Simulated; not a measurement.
# TaF3O, PBE: a self-consistent calculation at fixed positions

Program: an electronic-structure code (development build), plane waves with its own PAW datasets. The system is an isolated atom, molecule or cluster in a periodic box.

## Input

Lengths are in Å, energies in eV and positions fractional. Keys for the starting density, mixing and convergence are left out.

```yaml
crystal:
  lattice:
    - [14.377682, 0.0, 0.0]
    - [0.0, 14.377682, 0.0]
    - [0.0, 0.0, 14.377682]
  atoms:
    - { symbol: Ta, position: [0.5, 0.5, 0.5] }
    - { symbol: F, position: [0.589817846, 0.589817846, 0.589817846] }
    - { symbol: F, position: [0.589817846, 0.410182154, 0.410182154] }
    - { symbol: F, position: [0.410182154, 0.589817846, 0.410182154] }
    - { symbol: O, position: [0.410148767, 0.410148767, 0.589851233] }
kpoints:
  mp_grid: { grid: [1, 1, 1], shift: [0.0, 0.0, 0.0] }
magnetization:
  spin_polarized: false
scf:
  occupations: { method: fermi_dirac }
  lower_state_search: "off"
hamiltonian:
  pseudopotentials: { kind: paw }
  xc: pbe
basis:
  ecutwfc: 420
```

## Result

- Free energy: -12921.0740 eV per cell, -2584.2148 eV per atom (its zero depends on the PAW datasets)
- Energy extrapolated to zero smearing: -12921.0738 eV per cell
- Valence electrons: 40
- k-points at the start of the run: 1
- Spin: not polarised

Electrons near each atom are the smooth valence density's integral over a sphere (radii in Å: Ta 1.40, F 0.96, O 0.95). The spheres may overlap, only waves up to 11 Å⁻¹ are summed, and the values aren't ionic charges.

| Atom | Electrons |
|---|---|
| Ta 1 | 10.41 |
| F 2 | 6.55 |
| F 3 | 6.55 |
| F 4 | 6.55 |
| O 5 | 5.27 |

Long-wave Fourier components of the smooth valence density, as its integral over the cell times exp(-iG·r), in electrons:

| h k l | d, Å | Re | Im |
|---|---|---|---|
| 0 0 1 | 14.378 | -34.9 | -0.48 |
| 0 1 0 | 14.378 | -34.9 | 0.48 |
| 1 0 0 | 14.378 | -34.9 | 0.48 |
| 0 1 1 | 10.167 | 30.4 | 0.00 |
| 0 1 -1 | 10.167 | 30.9 | -0.81 |
| 1 0 1 | 10.167 | 30.4 | 0.00 |
| 1 0 -1 | 10.167 | 30.9 | -0.81 |
| 1 1 0 | 10.167 | 30.9 | -0.81 |
| 1 -1 0 | 10.167 | 30.4 | 0.00 |
| 1 1 1 | 8.301 | -26.8 | -3.79 |
| 1 1 -1 | 8.301 | -27.7 | 5.15 |
| 1 -1 1 | 8.301 | -26.8 | 3.79 |
| 1 -1 -1 | 8.301 | -26.8 | -3.79 |
| 0 0 2 | 7.189 | 21.8 | 0.84 |

This state isn't known to be the ground state.
